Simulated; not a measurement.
# Eu3O, r2SCAN: a self-consistent calculation at fixed positions

Program: an electronic-structure code (development build), plane waves with its own PAW datasets. The cell is a crystal's, with a point defect. It was generated, and needn't be a real material.

## Input

Lengths are in Å, energies in eV and positions fractional. Keys for the starting density, mixing and convergence are left out.

```yaml
crystal:
  lattice:
    - [4.968628, 0.015834, 0.026133]
    - [0.015834, 4.954374, 0.01957]
    - [0.026133, 0.01957, 4.984775]
  atoms:
    - { symbol: Eu, position: [0.508458, 0.936659, 0.917827], spin: 7.0 }
    - { symbol: Eu, position: [0.952596, 0.476898, 0.042906], spin: 7.0 }
    - { symbol: Eu, position: [0.961123, 0.039216, 0.515469], spin: 7.0 }
    - { symbol: O, position: [0.975997, 0.982033, 0.995125] }
kpoints:
  mp_grid: { grid: [4, 4, 4], shift: [0.5, 0.0, 0.5] }
magnetization:
  spin_polarized: true
  magnetic_field: -27.37
scf:
  occupations: { method: fermi_dirac }
hamiltonian:
  pseudopotentials: { kind: paw }
  xc: r2scan
basis:
  ecutwfc: 500
```

## Result

- Free energy: -26911.2475 eV per cell, -6727.8119 eV per atom (its zero depends on the PAW datasets)
- Energy extrapolated to zero smearing: -26911.2027 eV per cell
- Valence electrons: 57
- k-points at the start of the run: 32
- Spin: collinear
- Total spin moment of the cell: about -23.0 μB

Electrons near each atom are the smooth valence density's integral over a sphere (radii in Å: Eu 1.40, O 0.95). The spheres may overlap, only waves up to 11 Å⁻¹ are summed, and the values aren't ionic charges. The spin moments are the program's own, from other spheres that don't overlap.

| Atom | Electrons | Spin moment, μB |
|---|---|---|
| Eu 1 | 14.92 | -6.73 |
| Eu 2 | 14.90 | -6.78 |
| Eu 3 | 14.92 | -6.75 |
| O 4 | 5.70 | 0.07 |

Long-wave Fourier components of the smooth valence density, as its integral over the cell times exp(-iG·r), in electrons:

| h k l | d, Å | Re | Im |
|---|---|---|---|
| 0 0 1 | 4.984 | 16.5 | 4.53 |
| 1 0 0 | 4.968 | 17.6 | 8.69 |
| 0 1 0 | 4.954 | 17.3 | 0.57 |
| 1 0 1 | 3.537 | -4.86 | -5.28 |
| 0 1 1 | 3.528 | -9.58 | 14.5 |
| 1 1 0 | 3.519 | -4.46 | -7.10 |
| 1 0 -1 | 3.501 | -5.25 | 8.72 |
| 0 1 -1 | 3.500 | -4.98 | -3.68 |
| 1 -1 0 | 3.497 | -5.97 | 8.47 |
| 1 1 1 | 2.893 | -20.6 | -6.58 |
| 1 -1 1 | 2.865 | -22.9 | -2.81 |
| 1 -1 -1 | 2.860 | -17.2 | -1.29 |
| 1 1 -1 | 2.857 | -21.2 | -4.39 |
| 0 0 2 | 2.492 | 23.2 | 1.52 |

This state isn't known to be the ground state.
